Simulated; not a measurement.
# Tm4Pb2Pd4, RPBE: a self-consistent calculation at fixed positions

Program: an electronic-structure code (development build), plane waves with its own PAW datasets. The cell is a slab in vacuum. It was generated, and needn't be a real material.

## Input

Lengths are in Å, energies in eV and positions fractional. Keys for the starting density, mixing and convergence are left out.

```yaml
crystal:
  lattice:
    - [7.738339, 0.0, 0.0]
    - [0.020687, 3.656652, 0.0]
    - [0.0, 0.0, 23.96304966]
  atoms:
    - { symbol: Tm, position: [0.658379, 0.583388, 0.64528722] }
    - { symbol: Tm, position: [0.176522, 0.504407, 0.35471278] }
    - { symbol: Tm, position: [0.309782, 0.554786, 0.53775209] }
    - { symbol: Tm, position: [0.814317, 0.575953, 0.48445794] }
    - { symbol: Pb, position: [0.004675, 0.085867, 0.60091453] }
    - { symbol: Pb, position: [0.496849, 0.97954, 0.40885524] }
    - { symbol: Pd, position: [0.844842, 0.076621, 0.36915874] }
    - { symbol: Pd, position: [0.357187, 0.031326, 0.62432633] }
    - { symbol: Pd, position: [0.114702, 0.029317, 0.46481989] }
    - { symbol: Pd, position: [0.61105, 0.094474, 0.53480033] }
kpoints:
  mp_grid: { grid: [3, 5, 1], shift: [0.5, 0.0, 0.0] }
magnetization:
  spin_polarized: false
scf:
  occupations: { method: fermi_dirac }
  lower_state_search: "off"
hamiltonian:
  pseudopotentials: { kind: paw }
  xc: rpbe
efield:
  axis: 3
  dipole_correction: true
basis:
  ecutwfc: 420
```

## Result

- Free energy: -103462.2514 eV per cell, -10346.2251 eV per atom (its zero depends on the PAW datasets)
- Energy extrapolated to zero smearing: -103461.4215 eV per cell
- Valence electrons: 192
- k-points at the start of the run: 8
- Spin: not polarised

Electrons near each atom are the smooth valence density's integral over a sphere (radii in Å: Tm 1.40, Pb 1.40, Pd 1.40). The spheres may overlap, only waves up to 11 Å⁻¹ are summed, and the values aren't ionic charges.

| Atom | Electrons |
|---|---|
| Tm 1 | 20.83 |
| Tm 2 | 20.79 |
| Tm 3 | 20.94 |
| Tm 4 | 20.91 |
| Pb 5 | 12.03 |
| Pb 6 | 11.99 |
| Pd 7 | 17.08 |
| Pd 8 | 17.27 |
| Pd 9 | 17.20 |
| Pd 10 | 17.34 |

Long-wave Fourier components of the smooth valence density, as its integral over the cell times exp(-iG·r), in electrons:

| h k l | d, Å | Re | Im |
|---|---|---|---|
| 0 0 1 | 23.963 | -155 | 3.28 |
| 0 0 2 | 11.982 | 70.6 | -6.41 |
| 0 0 3 | 7.988 | 6.88 | 8.69 |
| 1 0 0 | 7.738 | -2.81 | -1.55 |
| 1 0 1 | 7.364 | -5.37 | -23.7 |
| 1 0 -1 | 7.364 | 9.82 | 26.0 |
| 1 0 2 | 6.500 | 4.20 | 32.7 |
| 1 0 -2 | 6.500 | -5.51 | -32.2 |
| 0 0 4 | 5.991 | -33.9 | -9.20 |
| 1 0 3 | 5.558 | 6.64 | -23.2 |
| 1 0 -3 | 5.558 | -9.60 | 17.4 |
| 0 0 5 | 4.793 | 8.31 | 7.52 |
| 1 0 4 | 4.737 | -17.0 | 8.57 |
| 1 0 -4 | 4.737 | 24.2 | 4.58 |

This state isn't known to be the ground state.
